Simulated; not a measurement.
# PdMn3N, HSE06: a self-consistent calculation at fixed positions

Program: an electronic-structure code (development build), plane waves with its own PAW datasets. The cell is a known structure type with other elements put in, at an estimated volume. It was generated, and needn't be a real material.

## Input

Lengths are in Å, energies in eV and positions fractional. Keys for the starting density, mixing and convergence are left out.

```yaml
crystal:
  lattice:
    - [3.9075758, 0.0, 0.0]
    - [0.0, 3.9075758, 0.0]
    - [0.0, 0.0, 3.9075758]
  atoms:
    - { symbol: Pd, position: [0.0, 0.0, 0.0], spin: 1.0 }
    - { symbol: Mn, position: [0.0, 0.5, 0.5], spin: 4.5 }
    - { symbol: Mn, position: [0.5, 0.0, 0.5], spin: 4.5 }
    - { symbol: Mn, position: [0.5, 0.5, 0.0], spin: 4.5 }
    - { symbol: "N", position: [0.5, 0.5, 0.5], spin: 0.0 }
kpoints:
  mp_grid: { grid: [3, 3, 3], shift: [0, 0, 0] }
magnetization:
  spin_polarized: true
scf:
  occupations: { method: fermi_dirac }
hamiltonian:
  pseudopotentials: { kind: paw }
  xc: hse06
basis:
  ecutwfc: 420
```

## Result

The hybrid ran on the mesh above. Its free energy and density were then corrected to a 5×5×5 mesh, by adding the change that a PBE run showed between the two meshes.

- Free energy: -19055.4424 eV per cell, -3811.0885 eV per atom (its zero depends on the PAW datasets)
- Valence electrons: 68
- Spin: collinear
- Total spin moment of the cell: about 4.0 μB

Electrons near each atom are the smooth valence density's integral over a sphere (radii in Å: Pd 1.40, Mn 1.40, N 1.02). The spheres may overlap, only waves up to 11 Å⁻¹ are summed, and the values aren't ionic charges. The spin moments are the program's own, from other spheres that don't overlap.

| Atom | Electrons | Spin moment, μB |
|---|---|---|
| Pd 1 | 17.54 | 0.07 |
| Mn 2 | 14.84 | -3.41 |
| Mn 3 | 14.84 | 3.46 |
| Mn 4 | 14.84 | 3.46 |
| N 5 | 5.27 | -0.03 |

Long-wave Fourier components of the smooth valence density, as its integral over the cell times exp(-iG·r), in electrons:

| h k l | d, Å | Re | Im |
|---|---|---|---|
| 0 0 1 | 3.908 | -1.91 | 0.00 |
| 0 1 0 | 3.908 | -1.91 | 0.00 |
| 1 0 0 | 3.908 | -1.93 | 0.00 |
| 0 1 1 | 2.763 | 4.26 | 0.00 |
| 0 1 -1 | 2.763 | 4.26 | 0.00 |
| 1 0 1 | 2.763 | 4.25 | 0.00 |
| 1 0 -1 | 2.763 | 4.25 | 0.00 |
| 1 1 0 | 2.763 | 4.25 | 0.00 |
| 1 -1 0 | 2.763 | 4.25 | 0.00 |
| 1 1 1 | 2.256 | 31.4 | 0.00 |
| 1 1 -1 | 2.256 | 31.4 | 0.00 |
| 1 -1 1 | 2.256 | 31.4 | 0.00 |
| 1 -1 -1 | 2.256 | 31.4 | 0.00 |
| 0 0 2 | 1.954 | 31.2 | 0.00 |

This state isn't known to be the ground state.
